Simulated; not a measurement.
# Yb2Ge4Al4, PBE: a self-consistent calculation at fixed positions

Program: an electronic-structure code (development build), plane waves with its own PAW datasets. The cell matches entry 8101261 of the Crystallography Open Database, at 1.023 times its volume per atom.

## Input

Lengths are in Å, energies in eV and positions fractional. Keys for the starting density, mixing and convergence are left out.

```yaml
crystal:
  lattice:
    - [4.21071689, 0.0, 7.10871464]
    - [-2.10535844, 3.6465842, 0.0]
    - [4.21071689, 0.0, -7.10871464]
  atoms:
    - { symbol: Yb, position: [0.0, 0.0, 0.0] }
    - { symbol: Yb, position: [0.5, 0.0, 0.5] }
    - { symbol: Ge, position: [0.03742, 0.6667, 0.29588] }
    - { symbol: Ge, position: [0.53742, 0.6667, 0.79588] }
    - { symbol: Ge, position: [0.46258, 0.3333, 0.20412] }
    - { symbol: Ge, position: [0.96258, 0.3333, 0.70412] }
    - { symbol: Al, position: [0.35065, 0.6667, 0.98265] }
    - { symbol: Al, position: [0.85065, 0.6667, 0.48265] }
    - { symbol: Al, position: [0.14935, 0.3333, 0.51735] }
    - { symbol: Al, position: [0.64935, 0.3333, 0.01735] }
kpoints:
  mp_grid: { grid: [3, 5, 3], shift: [0.0, 0.5, 0.0] }
magnetization:
  spin_polarized: true
scf:
  occupations: { method: fermi_dirac, width: 0.0177 }
hamiltonian:
  pseudopotentials: { kind: paw }
  xc: pbe
basis:
  ecutwfc: 420
```

## Result

- Free energy: -46923.9519 eV per cell, -4692.3952 eV per atom (its zero depends on the PAW datasets)
- Energy extrapolated to zero smearing: -46923.9506 eV per cell
- Valence electrons: 116
- k-points at the start of the run: 23
- Spin: collinear, with every site's spin moment under 0.01 μB

Electrons near each atom are the smooth valence density's integral over a sphere (radii in Å: Yb 1.40, Ge 1.40, Al 1.40). The spheres may overlap, only waves up to 11 Å⁻¹ are summed, and the values aren't ionic charges.

| Atom | Electrons |
|---|---|
| Yb 1 | 22.04 |
| Yb 2 | 22.04 |
| Ge 3 | 13.19 |
| Ge 4 | 13.19 |
| Ge 5 | 13.19 |
| Ge 6 | 13.19 |
| Al 7 | 2.11 |
| Al 8 | 2.11 |
| Al 9 | 2.11 |
| Al 10 | 2.11 |

Long-wave Fourier components of the smooth valence density, as its integral over the cell times exp(-iG·r), in electrons:

| h k l | d, Å | Re | Im |
|---|---|---|---|
| 1 0 -1 | 7.109 | 35.3 | 0.00 |
| 1 0 1 | 3.647 | 13.0 | 0.00 |
| 1 -1 1 | 3.647 | 12.9 | 0.00 |
| 0 1 0 | 3.647 | 13.0 | 0.00 |
| 2 0 -2 | 3.554 | -6.75 | 0.00 |
| 0 0 2 | 3.245 | 2.80 | 0.00 |
| 2 0 0 | 3.245 | 69.8 | 0.00 |
| 0 1 -2 | 3.245 | 69.8 | 0.00 |
| 2 -1 0 | 3.245 | 2.82 | 0.00 |
| 1 1 -1 | 3.245 | 2.81 | 0.00 |
| 1 -1 -1 | 3.245 | 69.8 | 0.00 |
| 1 0 -3 | 2.545 | 49.7 | 0.00 |
| 3 0 -1 | 2.545 | 44.2 | 0.00 |
| 1 1 -3 | 2.545 | 44.3 | 0.00 |

This state isn't known to be the ground state.
